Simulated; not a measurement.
# TeO2La2, r2SCAN: a self-consistent calculation at fixed positions

Program: an electronic-structure code (development build), plane waves with its own PAW datasets. The cell is strained, with displaced atoms. It was generated, and needn't be a real material.

## Input

Lengths are in Å, energies in eV and positions fractional. Keys for the starting density, mixing and convergence are left out.

```yaml
crystal:
  lattice:
    - [-0.066779, 4.194229, -0.101168]
    - [4.187563, -0.066779, 0.017184]
    - [2.033102, 2.224393, -6.738595]
  atoms:
    - { symbol: Te, position: [0.982013, 0.973808, 0.001031] }
    - { symbol: O, position: [0.286805, 0.766065, 0.49105] }
    - { symbol: O, position: [0.731689, 0.244769, 0.532469] }
    - { symbol: La, position: [0.352446, 0.376437, 0.298018] }
    - { symbol: La, position: [0.698637, 0.658734, 0.66579] }
kpoints:
  mp_grid: { grid: [5, 5, 3], shift: [0.0, 0.5, 0.0] }
magnetization:
  spin_polarized: false
scf:
  occupations: { method: fermi_dirac }
  lower_state_search: "off"
hamiltonian:
  pseudopotentials: { kind: paw }
  xc: r2scan
basis:
  ecutwfc: 500
```

## Result

- Free energy: -20672.0220 eV per cell, -4134.4044 eV per atom (its zero depends on the PAW datasets)
- Energy extrapolated to zero smearing: -20672.0220 eV per cell
- Valence electrons: 50
- k-points at the start of the run: 38
- Spin: not polarised

Electrons near each atom are the smooth valence density's integral over a sphere (radii in Å: Te 1.40, O 0.95, La 1.40). The spheres may overlap, only waves up to 11 Å⁻¹ are summed, and the values aren't ionic charges.

| Atom | Electrons |
|---|---|
| Te 1 | 14.20 |
| O 2 | 5.70 |
| O 3 | 5.72 |
| La 4 | 8.10 |
| La 5 | 8.29 |

Long-wave Fourier components of the smooth valence density, as the integral over the cell of the density times exp(-iG·r), in electrons:

| h k l | d, Å | Re | Im |
|---|---|---|---|
| 0 0 1 | 6.691 | -4.11 | 0.01 |
| 1 0 1 | 4.053 | 4.78 | 1.52 |
| 0 1 0 | 4.003 | 4.90 | 2.79 |
| 0 1 1 | 3.987 | 6.92 | 1.73 |
| 1 0 0 | 3.944 | 4.43 | 2.35 |
| 0 0 2 | 3.345 | 13.5 | -3.05 |
| 1 0 2 | 3.129 | 18.9 | 1.33 |
| 0 1 -1 | 3.063 | 15.5 | -0.18 |
| 0 1 2 | 3.042 | 15.8 | 2.70 |
| 1 -1 0 | 3.009 | 8.12 | -0.67 |
| 1 0 -1 | 2.983 | 19.7 | -0.97 |
| 1 1 1 | 2.915 | 7.49 | 2.74 |
| 1 -1 1 | 2.786 | 15.9 | -1.43 |
| 1 -1 -1 | 2.704 | 12.9 | 0.63 |

This state isn't known to be the ground state.
